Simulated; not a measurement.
# Si4Ga4, HSE06: a self-consistent calculation at fixed positions

Program: an electronic-structure code (development build), plane waves with its own PAW datasets. The cell is a known structure type with other elements put in, then strained and with its atoms displaced. It was generated, and needn't be a real material.

## Input

Lengths are in Å, energies in eV and positions fractional. Keys for the starting density, mixing and convergence are left out.

```yaml
crystal:
  lattice:
    - [5.995277, 0.102603, 0.192408]
    - [0.100518, 6.02411, 0.059872]
    - [0.102897, 0.032682, 3.275052]
  atoms:
    - { symbol: Si, position: [0.195944, 0.966485, 0.244527] }
    - { symbol: Si, position: [0.83322, 0.942985, 0.802392] }
    - { symbol: Si, position: [0.712727, 0.519605, 0.781319] }
    - { symbol: Si, position: [0.272556, 0.49256, 0.272432] }
    - { symbol: Ga, position: [0.63078, 0.188122, 0.292882] }
    - { symbol: Ga, position: [0.406453, 0.816075, 0.754245] }
    - { symbol: Ga, position: [0.100092, 0.314127, 0.744112] }
    - { symbol: Ga, position: [0.964075, 0.711, 0.258264] }
kpoints:
  mp_grid: { grid: [2, 2, 4], shift: [0, 0, 0] }
magnetization:
  spin_polarized: false
scf:
  occupations: { method: fermi_dirac }
hamiltonian:
  pseudopotentials: { kind: paw }
  xc: hse06
basis:
  ecutwfc: 420
```

## Result

The hybrid ran on the mesh above. Its free energy and density were then corrected to a 3×3×6 mesh, by adding the change that a PBE run showed between the two meshes.

- Free energy: -17672.1178 eV per cell, -2209.0147 eV per atom (its zero depends on the PAW datasets)
- Valence electrons: 68
- k-points at the start of the run: 12
- Spin: not polarised

Electrons near each atom are the smooth valence density's integral over a sphere (radii in Å: Si 1.40, Ga 1.40). The spheres may overlap, only waves up to 11 Å⁻¹ are summed, and the values aren't ionic charges.

| Atom | Electrons |
|---|---|
| Si 1 | 3.95 |
| Si 2 | 3.74 |
| Si 3 | 3.43 |
| Si 4 | 3.80 |
| Ga 5 | 12.08 |
| Ga 6 | 12.52 |
| Ga 7 | 12.48 |
| Ga 8 | 13.06 |

Long-wave Fourier components of the smooth valence density, as its integral over the cell times exp(-iG·r), in electrons:

| h k l | d, Å | Re | Im |
|---|---|---|---|
| 0 1 0 | 6.021 | 1.50 | 2.36 |
| 1 0 0 | 5.984 | 4.52 | -2.48 |
| 1 1 0 | 4.316 | -5.77 | 3.53 |
| 1 -1 0 | 4.176 | -13.6 | 1.05 |
| 0 0 1 | 3.270 | -2.57 | 0.21 |
| 0 2 0 | 3.010 | -23.0 | 3.77 |
| 2 0 0 | 2.992 | 10.4 | -5.29 |
| 1 0 1 | 2.948 | 15.7 | -4.29 |
| 0 1 1 | 2.896 | 0.33 | 1.37 |
| 0 1 -1 | 2.852 | -0.77 | 3.45 |
| 1 0 -1 | 2.796 | -14.1 | 1.78 |
| 1 2 0 | 2.725 | 9.75 | 0.60 |
| 2 1 0 | 2.715 | -27.8 | 11.0 |
| 1 1 1 | 2.683 | 27.5 | -8.25 |

This state isn't known to be the ground state.
